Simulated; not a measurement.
# Ca2Sn2Si2O10, LDA: a self-consistent calculation at fixed positions

Program: an electronic-structure code (development build), plane waves with its own PAW datasets. The cell matches entry 9006653 of the Crystallography Open Database, at 0.997 times its volume per atom.

## Input

Lengths are in Å, energies in eV and positions fractional. Keys for the starting density, mixing and convergence are left out.

```yaml
crystal:
  lattice:
    - [-7.15798942, 0.0, 0.0]
    - [-1.32405823, -4.44652385, 3.0611842]
    - [-1.32405823, 4.44652385, 3.0611842]
  atoms:
    - { symbol: Ca, position: [0.75, 0.83696, 0.16304] }
    - { symbol: Ca, position: [0.25, 0.16304, 0.83696] }
    - { symbol: Sn, position: [0.5, 0.5, 0.5] }
    - { symbol: Sn, position: [0.0, 0.5, 0.5] }
    - { symbol: Si, position: [0.25, 0.81847, 0.18153] }
    - { symbol: Si, position: [0.75, 0.18153, 0.81847] }
    - { symbol: O, position: [0.25, 0.4139, 0.5861] }
    - { symbol: O, position: [0.75, 0.5861, 0.4139] }
    - { symbol: O, position: [0.0878, 0.107, 0.2434] }
    - { symbol: O, position: [0.4122, 0.7566, 0.893] }
    - { symbol: O, position: [0.9122, 0.893, 0.7566] }
    - { symbol: O, position: [0.5878, 0.2434, 0.107] }
    - { symbol: O, position: [0.6284, 0.17849, 0.60271] }
    - { symbol: O, position: [0.8716, 0.39729, 0.82151] }
    - { symbol: O, position: [0.3716, 0.82151, 0.39729] }
    - { symbol: O, position: [0.1284, 0.60271, 0.17849] }
kpoints:
  mp_grid: { grid: [3, 4, 4], shift: [0.0, 0.5, 0.5] }
magnetization:
  spin_polarized: false
scf:
  occupations: { method: fermi_dirac }
  lower_state_search: "off"
hamiltonian:
  pseudopotentials: { kind: paw }
  xc: lda
basis:
  ecutwfc: 420
```

## Result

- Free energy: -22090.6410 eV per cell, -1380.6651 eV per atom (its zero depends on the PAW datasets)
- Energy extrapolated to zero smearing: -22090.6410 eV per cell
- Valence electrons: 116
- k-points at the start of the run: 16
- Spin: not polarised

Electrons near each atom are the smooth valence density's integral over a sphere (radii in Å: Ca 1.40, Sn 1.40, Si 1.40, O 0.95). The spheres may overlap, only waves up to 11 Å⁻¹ are summed, and the values aren't ionic charges.

| Atom | Electrons |
|---|---|
| Ca 1 | 8.54 |
| Ca 2 | 8.54 |
| Sn 3 | 12.90 |
| Sn 4 | 12.90 |
| Si 5 | 7.17 |
| Si 6 | 7.17 |
| O 7 | 5.80 |
| O 8 | 5.80 |
| O 9 | 5.82 |
| O 10 | 5.82 |
| O 11 | 5.82 |
| O 12 | 5.82 |
| O 13 | 5.82 |
| O 14 | 5.82 |
| O 15 | 5.82 |
| O 16 | 5.82 |

Long-wave Fourier components of the smooth valence density, as its integral over the cell times exp(-iG·r), in electrons:

| h k l | d, Å | Re | Im |
|---|---|---|---|
| 0 0 1 | 5.043 | -16.4 | 0.00 |
| 0 1 0 | 5.043 | -16.4 | 0.00 |
| 1 0 1 | 4.836 | 3.02 | 0.00 |
| 1 1 0 | 4.836 | -3.02 | 0.00 |
| 0 1 -1 | 4.447 | 11.5 | 0.00 |
| 1 1 -1 | 3.682 | 0.95 | 0.00 |
| 1 -1 1 | 3.682 | -0.95 | 0.00 |
| 1 0 -1 | 3.487 | 1.35 | 0.00 |
| 1 -1 0 | 3.487 | -1.35 | 0.00 |
| 2 0 1 | 3.288 | -29.2 | 0.00 |
| 2 1 0 | 3.288 | -29.2 | 0.00 |
| 2 0 0 | 3.285 | 0.87 | 0.00 |
| 0 1 1 | 3.061 | 31.6 | 0.00 |
| 2 1 1 | 2.882 | -6.20 | 0.00 |

This state isn't known to be the ground state.
